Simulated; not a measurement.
# O6NdNbBa2, a composed functional: a self-consistent calculation at fixed positions

Program: an electronic-structure code (development build), plane waves with its own PAW datasets. The cell is disordered. It was generated, and needn't be a real material.

## Input

Lengths are in Å, energies in eV and positions fractional. Keys for the starting density, mixing and convergence are left out.

```yaml
crystal:
  lattice:
    - [5.464916, -1.108266, -0.258333]
    - [-0.539685, 5.945282, 1.227793]
    - [-0.052572, -0.597854, 4.993526]
  atoms:
    - { symbol: O, position: [0.894414, 0.618681, 0.93966] }
    - { symbol: O, position: [0.234439, 0.376313, 0.466185] }
    - { symbol: O, position: [0.05577, 0.527766, 0.18773] }
    - { symbol: O, position: [0.823846, 0.064273, 0.885257] }
    - { symbol: Nd, position: [0.49594, 0.691259, 0.058624] }
    - { symbol: O, position: [0.246655, 0.285358, 0.160257] }
    - { symbol: O, position: [0.94619, 0.354363, 0.925475] }
    - { symbol: Nb, position: [0.634633, 0.516789, 0.590765] }
    - { symbol: Ba, position: [0.185329, 0.824972, 0.537396] }
    - { symbol: Ba, position: [0.789189, 0.136551, 0.375561] }
kpoints:
  mp_grid: { grid: [4, 3, 4], shift: [0.5, 0.0, 0.0] }
magnetization:
  spin_polarized: false
scf:
  occupations: { method: cold, width: 0.0285 }
  lower_state_search: "off"
hamiltonian:
  pseudopotentials: { kind: paw }
  xc:
    exchange: { pbe: { weight: 1.0, kappa: 0.908, mu: 0.1493 } }
    correlation: { pbe: { weight: 1.0, beta: 0.0443 } }
basis:
  ecutwfc: 420
```

## Result

- Free energy: -26930.9102 eV per cell, -2693.0910 eV per atom (its zero depends on the PAW datasets)
- Energy extrapolated to zero smearing: -26930.9091 eV per cell
- Valence electrons: 83
- k-points at the start of the run: 24
- Spin: not polarised

Electrons near each atom are the smooth valence density's integral over a sphere (radii in Å: O 0.95, Nd 1.40, Nb 1.40, Ba 1.40). The spheres may overlap, only waves up to 11 Å⁻¹ are summed, and the values aren't ionic charges.

| Atom | Electrons |
|---|---|
| O 1 | 5.59 |
| O 2 | 5.50 |
| O 3 | 5.57 |
| O 4 | 5.50 |
| Nd 5 | 11.74 |
| O 6 | 5.44 |
| O 7 | 5.45 |
| Nb 8 | 11.38 |
| Ba 9 | 7.50 |
| Ba 10 | 7.57 |

Long-wave Fourier components of the smooth valence density, as its integral over the cell times exp(-iG·r), in electrons:

| h k l | d, Å | Re | Im |
|---|---|---|---|
| 0 1 0 | 5.815 | -19.5 | 1.28 |
| 1 0 0 | 5.343 | 4.51 | 5.36 |
| 0 0 1 | 5.011 | 3.73 | -4.00 |
| 1 -1 0 | 4.660 | 1.69 | 12.6 |
| 0 1 1 | 3.954 | -5.49 | 5.51 |
| 1 0 -1 | 3.670 | 15.5 | 4.42 |
| 0 1 -1 | 3.656 | 1.79 | 2.59 |
| 1 0 1 | 3.640 | -5.52 | 4.58 |
| 1 -1 -1 | 3.539 | -12.7 | 9.55 |
| 1 1 0 | 3.468 | 0.86 | -6.41 |
| 1 -1 1 | 3.298 | 3.87 | 11.4 |
| 1 -2 0 | 2.933 | -12.3 | 7.41 |
| 1 1 1 | 2.909 | -4.18 | 3.51 |
| 0 2 0 | 2.908 | 1.57 | -5.08 |

This state isn't known to be the ground state.
